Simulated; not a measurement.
# Ni2As2Ba, RPBE: a self-consistent calculation at fixed positions

Program: an electronic-structure code (development build), plane waves with its own PAW datasets. The cell is a known structure type with other elements put in, at an estimated volume. It was generated, and needn't be a real material.

## Input

Lengths are in Å, energies in eV and positions fractional. Keys for the starting density, mixing and convergence are left out.

```yaml
crystal:
  lattice:
    - [2.2518547, 3.90032553, 0.0]
    - [-2.2518547, 3.90032553, 0.0]
    - [0.0, 0.0, 7.64780695]
  atoms:
    - { symbol: Ni, position: [0.3333, 0.3334, 0.6247] }
    - { symbol: Ni, position: [0.6667, 0.6666, 0.3753] }
    - { symbol: As, position: [0.3333, 0.3334, 0.268] }
    - { symbol: As, position: [0.6667, 0.6666, 0.732] }
    - { symbol: Ba, position: [0.0, 0.0, 0.0] }
kpoints:
  mp_grid: { grid: [5, 5, 3], shift: [0.0, 0.0, 0.5] }
magnetization:
  spin_polarized: false
scf:
  occupations: { method: fermi_dirac }
  lower_state_search: "off"
hamiltonian:
  pseudopotentials: { kind: paw }
  xc: rpbe
basis:
  ecutwfc: 420
```

## Result

- Free energy: -27373.5296 eV per cell, -5474.7059 eV per atom (its zero depends on the PAW datasets)
- Energy extrapolated to zero smearing: -27373.4373 eV per cell
- Valence electrons: 76
- k-points at the start of the run: 24
- Spin: not polarised

Electrons near each atom are the smooth valence density's integral over a sphere (radii in Å: Ni 1.38, As 1.40, Ba 1.40). The spheres may overlap, only waves up to 11 Å⁻¹ are summed, and the values aren't ionic charges.

| Atom | Electrons |
|---|---|
| Ni 1 | 17.09 |
| Ni 2 | 17.09 |
| As 3 | 13.89 |
| As 4 | 13.89 |
| Ba 5 | 7.39 |

Long-wave Fourier components of the smooth valence density, as the integral over the cell of the density times exp(-iG·r), in electrons:

| h k l | d, Å | Re | Im |
|---|---|---|---|
| 0 0 1 | 7.648 | -19.3 | 0.00 |
| 0 1 0 | 3.900 | -21.6 | 0.00 |
| 1 0 0 | 3.900 | -21.6 | 0.00 |
| 1 1 0 | 3.900 | -21.6 | 0.00 |
| 0 0 2 | 3.824 | -17.5 | 0.00 |
| 0 1 1 | 3.475 | 14.6 | 0.00 |
| 0 1 -1 | 3.475 | 16.9 | 0.00 |
| 1 0 1 | 3.475 | 14.5 | 0.00 |
| 1 0 -1 | 3.475 | 16.9 | 0.00 |
| 1 1 1 | 3.475 | 16.9 | 0.00 |
| 1 1 -1 | 3.475 | 14.5 | 0.00 |
| 0 1 2 | 2.731 | -6.80 | 0.00 |
| 0 1 -2 | 2.731 | 30.8 | 0.00 |
| 1 0 2 | 2.731 | -6.81 | 0.00 |

This state isn't known to be the ground state. Spin polarisation was switched off, and a magnetic state may lie much lower.
